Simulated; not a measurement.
# V2F8Cs4Na2, r2SCAN: a self-consistent calculation at fixed positions

Program: an electronic-structure code (development build), plane waves with its own PAW datasets. The cell is a known structure type with other elements put in, then strained and with its atoms displaced. It was generated, and needn't be a real material.

## Input

Lengths are in Å, energies in eV and positions fractional. Keys for the starting density, mixing and convergence are left out.

```yaml
crystal:
  lattice:
    - [8.437174, -0.032021, -0.10254]
    - [-0.023817, 6.569613, 0.080019]
    - [-0.361595, 0.079754, 6.39593]
  atoms:
    - { symbol: V, position: [0.234205, 0.251009, 0.300495], spin: 2.0 }
    - { symbol: V, position: [0.75199, 0.758678, 0.710242], spin: 2.0 }
    - { symbol: F, position: [0.450581, 0.252154, 0.311005] }
    - { symbol: F, position: [0.553671, 0.7343, 0.696454] }
    - { symbol: Cs, position: [0.511067, 0.270439, 0.805345] }
    - { symbol: Cs, position: [0.488827, 0.736049, 0.191813] }
    - { symbol: F, position: [0.189662, 0.25858, 0.556241] }
    - { symbol: F, position: [0.812394, 0.746393, 0.449112] }
    - { symbol: Na, position: [0.024254, 0.258552, 0.877707] }
    - { symbol: Na, position: [0.975352, 0.738415, 0.133558] }
    - { symbol: F, position: [0.828284, 0.534392, 0.862063] }
    - { symbol: F, position: [0.167559, 0.033603, 0.155975] }
    - { symbol: F, position: [0.169298, 0.496947, 0.153905] }
    - { symbol: F, position: [0.82814, 0.985842, 0.842037] }
    - { symbol: Cs, position: [0.806891, 0.240545, 0.315682] }
    - { symbol: Cs, position: [0.184624, 0.77093, 0.655096] }
kpoints:
  mp_grid: { grid: [2, 3, 3], shift: [0.5, 0.5, 0.5] }
magnetization:
  spin_polarized: true
scf:
  occupations: { method: fermi_dirac }
hamiltonian:
  pseudopotentials: { kind: paw }
  xc: r2scan
basis:
  ecutwfc: 500
```

## Result

- Free energy: -38043.0641 eV per cell, -2377.6915 eV per atom (its zero depends on the PAW datasets)
- Energy extrapolated to zero smearing: -38042.9647 eV per cell
- Valence electrons: 136
- k-points at the start of the run: 9
- Spin: collinear
- Total spin moment of the cell: about 6.8 μB

Electrons near each atom are the smooth valence density's integral over a sphere (radii in Å: V 1.40, F 0.96, Cs 1.40, Na 1.40). The spheres may overlap, only waves up to 11 Å⁻¹ are summed, and the values aren't ionic charges. The spin moments are the program's own, from other spheres that don't overlap.

| Atom | Electrons | Spin moment, μB |
|---|---|---|
| V 1 | 13.86 | 1.67 |
| V 2 | 14.11 | 1.58 |
| F 3 | 6.77 | 0.05 |
| F 4 | 6.85 | 0.06 |
| Cs 5 | 6.69 | 0.04 |
| Cs 6 | 6.69 | 0.05 |
| F 7 | 6.83 | 0.05 |
| F 8 | 6.79 | 0.04 |
| Na 9 | 8.26 | 0.02 |
| Na 10 | 8.28 | 0.01 |
| F 11 | 6.77 | 0.06 |
| F 12 | 6.79 | 0.06 |
| F 13 | 6.76 | 0.05 |
| F 14 | 6.77 | 0.05 |
| Cs 15 | 6.68 | 0.04 |
| Cs 16 | 6.68 | 0.05 |

Long-wave Fourier components of the smooth valence density, as its integral over the cell times exp(-iG·r), in electrons:

| h k l | d, Å | Re | Im |
|---|---|---|---|
| 1 0 0 | 8.418 | 13.9 | 0.51 |
| 0 1 0 | 6.568 | -1.81 | 0.40 |
| 0 0 1 | 6.390 | 1.28 | -0.84 |
| 1 0 -1 | 5.266 | 40.1 | 3.54 |
| 1 -1 0 | 5.193 | 32.8 | 0.88 |
| 1 1 0 | 5.164 | -30.4 | 0.23 |
| 1 0 1 | 4.930 | -17.4 | 0.32 |
| 0 1 1 | 4.637 | -20.6 | 1.07 |
| 0 1 -1 | 4.525 | 16.7 | -0.68 |
| 2 0 0 | 4.209 | -15.6 | -2.52 |
| 1 -1 -1 | 4.157 | -2.34 | -1.94 |
| 1 1 -1 | 4.062 | 1.10 | -1.08 |
| 1 1 1 | 3.972 | 18.6 | -1.33 |
| 1 -1 1 | 3.914 | -20.6 | 2.75 |

This state isn't known to be the ground state.
